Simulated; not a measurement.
# Bi4Cu4S4, r2SCAN: a self-consistent calculation at fixed positions

Program: an electronic-structure code (development build), plane waves with its own PAW datasets. The cell is a known structure type with other elements put in, then strained and with its atoms displaced. It was generated, and needn't be a real material.

## Input

Lengths are in Å, energies in eV and positions fractional. Keys for the starting density, mixing and convergence are left out.

```yaml
crystal:
  lattice:
    - [7.243015, -0.114098, -0.024483]
    - [-0.146253, 9.350108, 0.08167]
    - [-0.012718, 0.033098, 3.963694]
  atoms:
    - { symbol: Bi, position: [0.132013, 0.172319, 0.246675] }
    - { symbol: Bi, position: [0.858297, 0.861501, 0.75399] }
    - { symbol: Bi, position: [0.616086, 0.372766, 0.247184] }
    - { symbol: Bi, position: [0.352353, 0.640978, 0.788444] }
    - { symbol: Cu, position: [0.513137, 0.775349, 0.226496] }
    - { symbol: Cu, position: [0.50985, 0.207582, 0.76557] }
    - { symbol: Cu, position: [0.002119, 0.718457, 0.245316] }
    - { symbol: Cu, position: [0.980612, 0.296607, 0.748897] }
    - { symbol: S, position: [0.77644, 0.02969, 0.237301] }
    - { symbol: S, position: [0.231897, 0.992087, 0.735277] }
    - { symbol: S, position: [0.255031, 0.458729, 0.242464] }
    - { symbol: S, position: [0.714177, 0.540672, 0.777308] }
kpoints:
  mp_grid: { grid: [3, 2, 5], shift: [0.5, 0.0, 0.0] }
magnetization:
  spin_polarized: false
scf:
  occupations: { method: fermi_dirac }
  lower_state_search: "off"
hamiltonian:
  pseudopotentials: { kind: paw }
  xc: r2scan
basis:
  ecutwfc: 500
```

## Result

- Free energy: -79786.2853 eV per cell, -6648.8571 eV per atom (its zero depends on the PAW datasets)
- Energy extrapolated to zero smearing: -79786.2222 eV per cell
- Valence electrons: 160
- k-points at the start of the run: 16
- Spin: not polarised

Electrons near each atom are the smooth valence density's integral over a sphere (radii in Å: Bi 1.40, Cu 1.40, S 1.32). The spheres may overlap, only waves up to 11 Å⁻¹ are summed, and the values aren't ionic charges.

| Atom | Electrons |
|---|---|
| Bi 1 | 12.85 |
| Bi 2 | 12.85 |
| Bi 3 | 12.86 |
| Bi 4 | 12.85 |
| Cu 5 | 18.37 |
| Cu 6 | 18.30 |
| Cu 7 | 18.31 |
| Cu 8 | 18.37 |
| S 9 | 5.29 |
| S 10 | 5.22 |
| S 11 | 5.34 |
| S 12 | 5.31 |

Long-wave Fourier components of the smooth valence density, as its integral over the cell times exp(-iG·r), in electrons:

| h k l | d, Å | Re | Im |
|---|---|---|---|
| 0 1 0 | 9.346 | -3.86 | -0.77 |
| 1 0 0 | 7.240 | -0.45 | 3.11 |
| 1 -1 0 | 5.812 | 7.75 | 3.08 |
| 1 1 0 | 5.639 | 5.20 | 1.55 |
| 0 2 0 | 4.673 | -55.1 | 0.39 |
| 1 -2 0 | 3.983 | 21.6 | -4.66 |
| 0 0 1 | 3.963 | 8.17 | -0.20 |
| 1 2 0 | 3.871 | -25.9 | 5.20 |
| 0 1 1 | 3.671 | 27.8 | 5.78 |
| 0 1 -1 | 3.627 | -30.5 | 0.37 |
| 2 0 0 | 3.620 | 44.6 | -2.54 |
| 1 0 -1 | 3.486 | -2.38 | -0.43 |
| 1 0 1 | 3.467 | -7.04 | -0.32 |
| 2 -1 0 | 3.412 | 20.6 | 3.66 |

This state isn't known to be the ground state.
